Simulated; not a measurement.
# OH2, BLYP: a self-consistent calculation at fixed positions

Program: an electronic-structure code (development build), plane waves with its own PAW datasets. The system is an isolated atom, molecule or cluster in a periodic box.

## Input

Lengths are in Å, energies in eV and positions fractional. Keys for the starting density, mixing and convergence are left out.

```yaml
crystal:
  lattice:
    - [11.094608, 0.0, 0.0]
    - [0.0, 11.621167, 0.0]
    - [0.0, 0.0, 11.155843]
  atoms:
    - { symbol: O, position: [0.465998574, 0.505549214, 0.485192561] }
    - { symbol: H, position: [0.534001426, 0.555115972, 0.463440675] }
    - { symbol: H, position: [0.495535107, 0.444884028, 0.536559325] }
kpoints:
  mp_grid: { grid: [1, 1, 1], shift: [0.0, 0.0, 0.0] }
magnetization:
  spin_polarized: false
scf:
  occupations: { method: gaussian, width: 0.159 }
  lower_state_search: "off"
hamiltonian:
  pseudopotentials: { kind: paw }
  xc: blyp
basis:
  ecutwfc: 420
```

## Result

- Free energy: -601.1173 eV per cell, -200.3724 eV per atom (its zero depends on the PAW datasets)
- Energy extrapolated to zero smearing: -601.1173 eV per cell
- Valence electrons: 8
- k-points at the start of the run: 1
- Spin: not polarised

Electrons near each atom are the smooth valence density's integral over a sphere (radii in Å: O 0.95, H 0.66). The spheres may overlap, only waves up to 11 Å⁻¹ are summed, and the values aren't ionic charges.

| Atom | Electrons |
|---|---|
| O 1 | 5.94 |
| H 2 | 1.02 |
| H 3 | 1.05 |

Long-wave Fourier components of the smooth valence density, as its integral over the cell times exp(-iG·r), in electrons:

| h k l | d, Å | Re | Im |
|---|---|---|---|
| 0 1 0 | 11.621 | -7.71 | 0.23 |
| 0 0 1 | 11.156 | -7.70 | -0.60 |
| 1 0 0 | 11.095 | -7.60 | -1.24 |
| 0 1 1 | 8.048 | 7.51 | 0.36 |
| 0 1 -1 | 8.048 | 7.35 | -0.80 |
| 1 1 0 | 8.025 | 7.34 | 1.01 |
| 1 -1 0 | 8.025 | 7.33 | 1.42 |
| 1 0 1 | 7.867 | 7.23 | 1.77 |
| 1 0 -1 | 7.867 | 7.41 | 0.64 |
| 1 1 1 | 6.514 | -7.06 | -1.52 |
| 1 1 -1 | 6.514 | -7.08 | -0.43 |
| 1 -1 1 | 6.514 | -6.89 | -1.94 |
| 1 -1 -1 | 6.514 | -7.22 | -0.82 |
| 0 2 0 | 5.811 | 6.93 | -0.42 |

This state isn't known to be the ground state.
